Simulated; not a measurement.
# WO3, a composed functional: a self-consistent calculation at fixed positions

Program: an electronic-structure code (development build), plane waves with its own PAW datasets. The system is an isolated atom, molecule or cluster in a periodic box.

## Input

Lengths are in Å, energies in eV and positions fractional. Keys for the starting density, mixing and convergence are left out.

```yaml
crystal:
  lattice:
    - [10.924138, 0.0, 0.0]
    - [0.0, 10.450312, 0.0]
    - [0.0, 0.0, 10.361359]
  atoms:
    - { symbol: W, position: [0.434752717, 0.598069372, 0.603678444], spin: 1 }
    - { symbol: O, position: [0.624095742, 0.567021875, 0.536320584] }
    - { symbol: O, position: [0.375904258, 0.607051936, 0.396321556] }
    - { symbol: O, position: [0.403792968, 0.392948064, 0.603642095] }
kpoints:
  mp_grid: { grid: [1, 1, 1], shift: [0.0, 0.0, 0.0] }
magnetization:
  spin_polarized: true
scf:
  occupations: { method: fermi_dirac, width: 0.0979 }
hamiltonian:
  pseudopotentials: { kind: paw }
  xc:
    exchange: { pbe: { weight: 1.0, kappa: 0.938, mu: 0.2716 } }
    correlation: pbe
basis:
  ecutwfc: 420
```

## Result

- Free energy: -12168.1025 eV per cell, -3042.0256 eV per atom (its zero depends on the PAW datasets)
- Energy extrapolated to zero smearing: -12168.0667 eV per cell
- Valence electrons: 32
- k-points at the start of the run: 1
- Spin: collinear
- Total spin moment of the cell: about 0.0 μB

Electrons near each atom are the smooth valence density's integral over a sphere (radii in Å: W 1.40, O 0.95). The spheres may overlap, only waves up to 11 Å⁻¹ are summed, and the values aren't ionic charges. The spin moments are the program's own, from other spheres that don't overlap.

| Atom | Electrons | Spin moment, μB |
|---|---|---|
| W 1 | 11.74 | 0.46 |
| O 2 | 5.26 | -0.29 |
| O 3 | 5.25 | -0.51 |
| O 4 | 5.28 | -0.05 |

Long-wave Fourier components of the smooth valence density, as its integral over the cell times exp(-iG·r), in electrons:

| h k l | d, Å | Re | Im |
|---|---|---|---|
| 1 0 0 | 10.924 | -25.1 | -8.37 |
| 0 1 0 | 10.450 | -25.3 | 9.54 |
| 0 0 1 | 10.361 | -25.5 | 8.79 |
| 1 1 0 | 7.551 | 21.2 | -1.56 |
| 1 -1 0 | 7.551 | 18.4 | 13.4 |
| 1 0 1 | 7.518 | 21.3 | -2.17 |
| 1 0 -1 | 7.518 | 18.6 | 13.5 |
| 0 1 1 | 7.358 | 20.2 | -14.8 |
| 0 1 -1 | 7.358 | 20.3 | -0.71 |
| 1 1 1 | 6.103 | -17.0 | 6.70 |
| 1 1 -1 | 6.103 | -16.1 | -2.41 |
| 1 -1 1 | 6.103 | -16.5 | -2.00 |
| 1 -1 -1 | 6.103 | -13.5 | -17.7 |
| 2 0 0 | 5.462 | 9.41 | 13.0 |

This state isn't known to be the ground state.
